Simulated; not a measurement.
# BCeRh3, a composed functional: a self-consistent calculation at fixed positions

Program: an electronic-structure code (development build), plane waves with its own PAW datasets. The cell is strained, with displaced atoms. It was generated, and needn't be a real material.

## Input

Lengths are in Å, energies in eV and positions fractional. Keys for the starting density, mixing and convergence are left out.

```yaml
crystal:
  lattice:
    - [4.174417, -0.004985, -0.008898]
    - [-0.004985, 4.176797, -0.03897]
    - [-0.008898, -0.03897, 4.220173]
  atoms:
    - { symbol: B, position: [0.494012, 0.506973, 0.473497] }
    - { symbol: Ce, position: [0.973869, 0.982942, 0.974548] }
    - { symbol: Rh, position: [0.998876, 0.522851, 0.502594] }
    - { symbol: Rh, position: [0.46448, 0.045802, 0.453098] }
    - { symbol: Rh, position: [0.505559, 0.504676, 0.024038] }
kpoints:
  mp_grid: { grid: [4, 4, 4], shift: [0.0, 0.0, 0.0] }
magnetization:
  spin_polarized: false
scf:
  occupations: { method: methfessel_paxton, width: 0.0502 }
  lower_state_search: "off"
hamiltonian:
  pseudopotentials: { kind: paw }
  xc: { exchange: { rpbe: 0.83, b88: 0.17 }, correlation: lyp }
basis:
  ecutwfc: 420
```

## Result

- Free energy: -25968.8113 eV per cell, -5193.7623 eV per atom (its zero depends on the PAW datasets)
- Energy extrapolated to zero smearing: -25968.8115 eV per cell
- Valence electrons: 66
- k-points at the start of the run: 36
- Spin: not polarised

Electrons near each atom are the smooth valence density's integral over a sphere (radii in Å: B 1.15, Ce 1.40, Rh 1.40). The spheres may overlap, only waves up to 11 Å⁻¹ are summed, and the values aren't ionic charges.

| Atom | Electrons |
|---|---|
| B 1 | 3.64 |
| Ce 2 | 9.53 |
| Rh 3 | 16.59 |
| Rh 4 | 16.64 |
| Rh 5 | 16.66 |

Long-wave Fourier components of the smooth valence density, as its integral over the cell times exp(-iG·r), in electrons:

| h k l | d, Å | Re | Im |
|---|---|---|---|
| 0 0 1 | 4.220 | -7.83 | -4.89 |
| 0 1 0 | 4.176 | -8.62 | -0.64 |
| 1 0 0 | 4.174 | -7.94 | -1.29 |
| 0 1 -1 | 2.996 | -3.09 | 2.73 |
| 1 0 -1 | 2.974 | -4.80 | -2.44 |
| 1 0 1 | 2.961 | -6.32 | 9.09 |
| 1 -1 0 | 2.956 | -3.37 | -6.54 |
| 1 1 0 | 2.949 | -4.91 | 2.67 |
| 0 1 1 | 2.941 | -4.98 | 1.52 |
| 1 1 -1 | 2.436 | 27.5 | -2.88 |
| 1 -1 1 | 2.433 | 25.2 | 6.46 |
| 1 -1 -1 | 2.410 | 27.3 | 4.40 |
| 1 1 1 | 2.399 | 26.8 | -0.27 |
| 0 0 2 | 2.110 | 22.5 | 2.39 |

This state isn't known to be the ground state.
